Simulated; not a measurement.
# F3V, B3LYP5: a self-consistent calculation at fixed positions

Program: an electronic-structure code (development build), plane waves with its own PAW datasets. The cell is a known structure type with other elements put in, at an estimated volume. It was generated, and needn't be a real material.

## Input

Lengths are in Å, energies in eV and positions fractional. Keys for the starting density, mixing and convergence are left out.

```yaml
crystal:
  lattice:
    - [3.876004, 0.0, 0.0]
    - [0.0, 3.876004, 0.0]
    - [0.0, 0.0, 3.876004]
  atoms:
    - { symbol: F, position: [0.5, 0.0, 0.0] }
    - { symbol: F, position: [0.0, 0.5, 0.0] }
    - { symbol: F, position: [0.0, 0.0, 0.5] }
    - { symbol: V, position: [0.0, 0.0, 0.0], spin: 2.0 }
kpoints:
  mp_grid: { grid: [5, 5, 5], shift: [0, 0, 0] }
magnetization:
  spin_polarized: true
scf:
  occupations: { method: fermi_dirac }
hamiltonian:
  pseudopotentials: { kind: paw }
  xc: b3lyp5
basis:
  ecutwfc: 420
```

## Result

- Free energy: -5349.5664 eV per cell, -1337.3916 eV per atom (its zero depends on the PAW datasets)
- Energy extrapolated to zero smearing: -5349.5664 eV per cell
- Valence electrons: 34
- k-points at the start of the run: 10
- Spin: collinear
- Total spin moment of the cell: about 2.0 μB

Electrons near each atom are the smooth valence density's integral over a sphere (radii in Å: F 0.96, V 1.40). The spheres may overlap, only waves up to 11 Å⁻¹ are summed, and the values aren't ionic charges. The spin moments are the program's own, from other spheres that don't overlap.

| Atom | Electrons | Spin moment, μB |
|---|---|---|
| F 1 | 6.79 | 0.03 |
| F 2 | 6.79 | 0.03 |
| F 3 | 6.79 | 0.03 |
| V 4 | 12.77 | 1.55 |

Long-wave Fourier components of the smooth valence density, as the integral over the cell of the density times exp(-iG·r), in electrons:

| h k l | d, Å | Re | Im |
|---|---|---|---|
| 0 0 1 | 3.876 | 15.5 | 0.00 |
| 0 1 0 | 3.876 | 15.5 | 0.00 |
| 1 0 0 | 3.876 | 15.5 | 0.00 |
| 0 1 1 | 2.741 | 2.45 | 0.00 |
| 0 1 -1 | 2.741 | 2.35 | 0.00 |
| 1 0 1 | 2.741 | 2.35 | 0.00 |
| 1 0 -1 | 2.741 | 2.45 | 0.00 |
| 1 1 0 | 2.741 | 2.35 | 0.00 |
| 1 -1 0 | 2.741 | 2.45 | 0.00 |
| 1 1 1 | 2.238 | -7.00 | 0.00 |
| 1 1 -1 | 2.238 | -7.00 | 0.00 |
| 1 -1 1 | 2.238 | -7.00 | 0.00 |
| 1 -1 -1 | 2.238 | -6.92 | 0.00 |
| 0 0 2 | 1.938 | 17.2 | 0.00 |

This state isn't known to be the ground state. A hybrid can settle in a wrong state on a partly filled d or f shell, so these values are doubtful.
